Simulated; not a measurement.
# RbHgF3, a composed functional: a self-consistent calculation at fixed positions

Program: an electronic-structure code (development build), plane waves with its own PAW datasets. The cell is strained, with displaced atoms. It was generated, and needn't be a real material.

## Input

Lengths are in Å, energies in eV and positions fractional. Keys for the starting density, mixing and convergence are left out.

```yaml
crystal:
  lattice:
    - [4.371851, 0.083432, 0.046957]
    - [0.083432, 4.291334, -0.135687]
    - [0.046957, -0.135687, 4.728178]
  atoms:
    - { symbol: Rb, position: [0.996079, 0.007524, 0.991456] }
    - { symbol: Hg, position: [0.493579, 0.499264, 0.486794] }
    - { symbol: F, position: [0.00661, 0.481653, 0.509278] }
    - { symbol: F, position: [0.492286, 0.998797, 0.499976] }
    - { symbol: F, position: [0.501584, 0.496369, 0.001507] }
kpoints:
  mp_grid: { grid: [3, 3, 2], shift: [0, 0, 0] }
magnetization:
  spin_polarized: false
scf:
  occupations: { method: fermi_dirac }
hamiltonian:
  pseudopotentials: { kind: paw }
  xc: { preset: r2scan0, exx: 0.257 }
basis:
  ecutwfc: 500
```

## Result

The hybrid ran on the mesh above. Its free energy and density were then corrected to a 4×4×4 mesh, by adding the change that an r2SCAN run showed between the two meshes.

- Free energy: -19532.5347 eV per cell, -3906.5069 eV per atom (its zero depends on the PAW datasets)
- Valence electrons: 50
- k-points at the start of the run: 10
- Spin: not polarised

Electrons near each atom are the smooth valence density's integral over a sphere (radii in Å: Rb 1.40, Hg 1.40, F 0.96). The spheres may overlap, only waves up to 11 Å⁻¹ are summed, and the values aren't ionic charges.

| Atom | Electrons |
|---|---|
| Rb 1 | 7.44 |
| Hg 2 | 18.52 |
| F 3 | 6.76 |
| F 4 | 6.77 |
| F 5 | 6.73 |

Long-wave Fourier components of the smooth valence density, as the integral over the cell of the density times exp(-iG·r), in electrons:

| h k l | d, Å | Re | Im |
|---|---|---|---|
| 0 0 1 | 4.721 | -16.2 | -0.67 |
| 1 0 0 | 4.369 | -16.0 | -0.99 |
| 0 1 0 | 4.283 | -16.0 | -1.18 |
| 0 1 -1 | 3.273 | 12.0 | -0.74 |
| 1 0 1 | 3.243 | 11.9 | 2.95 |
| 1 0 -1 | 3.171 | 11.7 | -0.51 |
| 1 1 0 | 3.121 | 11.6 | -0.19 |
| 0 1 1 | 3.080 | 11.4 | 1.34 |
| 1 -1 0 | 3.000 | 11.2 | 1.20 |
| 1 1 -1 | 2.638 | 7.63 | 1.25 |
| 1 -1 1 | 2.601 | 7.52 | -1.98 |
| 1 1 1 | 2.570 | 7.61 | -0.91 |
| 1 -1 -1 | 2.468 | 7.26 | 0.16 |
| 0 0 2 | 2.360 | 26.7 | 1.31 |

This state isn't known to be the ground state.
